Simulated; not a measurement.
# SiSe2, r2SCAN: a self-consistent calculation at fixed positions

Program: an electronic-structure code (development build), plane waves with its own PAW datasets. The cell is a known structure type with other elements put in, at an estimated volume, with no exact symmetry. It was generated, and needn't be a real material.

## Input

Lengths are in Å, energies in eV and positions fractional. Keys for the starting density, mixing and convergence are left out.

```yaml
crystal:
  lattice:
    - [4.05799126, -0.03623207, -0.03181252]
    - [-2.06037333, 3.52598128, -0.01248252]
    - [-0.04987377, -0.05139186, 6.27979381]
  atoms:
    - { symbol: Si, position: [0.024268, 0.066343, 0.002679] }
    - { symbol: Se, position: [0.391336, 0.692281, 0.247373] }
    - { symbol: Se, position: [0.698117, 0.301745, 0.709669] }
kpoints:
  mp_grid: { grid: [5, 5, 3], shift: [0.5, 0.0, 0.5] }
magnetization:
  spin_polarized: false
scf:
  occupations: { method: fermi_dirac }
  lower_state_search: "off"
hamiltonian:
  pseudopotentials: { kind: paw }
  xc: r2scan
basis:
  ecutwfc: 500
```

## Result

- Free energy: -11594.1872 eV per cell, -3864.7291 eV per atom (its zero depends on the PAW datasets)
- Energy extrapolated to zero smearing: -11594.1628 eV per cell
- Valence electrons: 36
- k-points at the start of the run: 38
- Spin: not polarised

Electrons near each atom are the smooth valence density's integral over a sphere (radii in Å: Si 1.40, Se 1.40). The spheres may overlap, only waves up to 11 Å⁻¹ are summed, and the values aren't ionic charges.

| Atom | Electrons |
|---|---|
| Si 1 | 2.66 |
| Se 2 | 14.73 |
| Se 3 | 14.67 |

Long-wave Fourier components of the smooth valence density, as the integral over the cell of the density times exp(-iG·r), in electrons:

| h k l | d, Å | Re | Im |
|---|---|---|---|
| 0 0 1 | 6.279 | -0.56 | -0.44 |
| 1 -1 0 | 3.540 | -11.9 | 4.44 |
| 0 1 0 | 3.507 | -6.76 | -0.67 |
| 1 0 0 | 3.485 | -11.7 | 3.52 |
| 0 0 2 | 3.139 | -19.9 | -5.81 |
| 1 -1 -1 | 3.091 | -13.9 | 7.19 |
| 0 1 -1 | 3.083 | -18.7 | 1.87 |
| 1 -1 1 | 3.076 | 19.9 | -2.97 |
| 1 0 -1 | 3.076 | 18.7 | -7.99 |
| 0 1 1 | 3.041 | 21.8 | 2.87 |
| 1 0 1 | 3.019 | -15.2 | 2.23 |
| 0 1 -2 | 2.358 | 9.77 | -2.55 |
| 1 0 -2 | 2.358 | 5.89 | -3.42 |
| 1 -1 -2 | 2.355 | 11.7 | -7.23 |

This state isn't known to be the ground state.
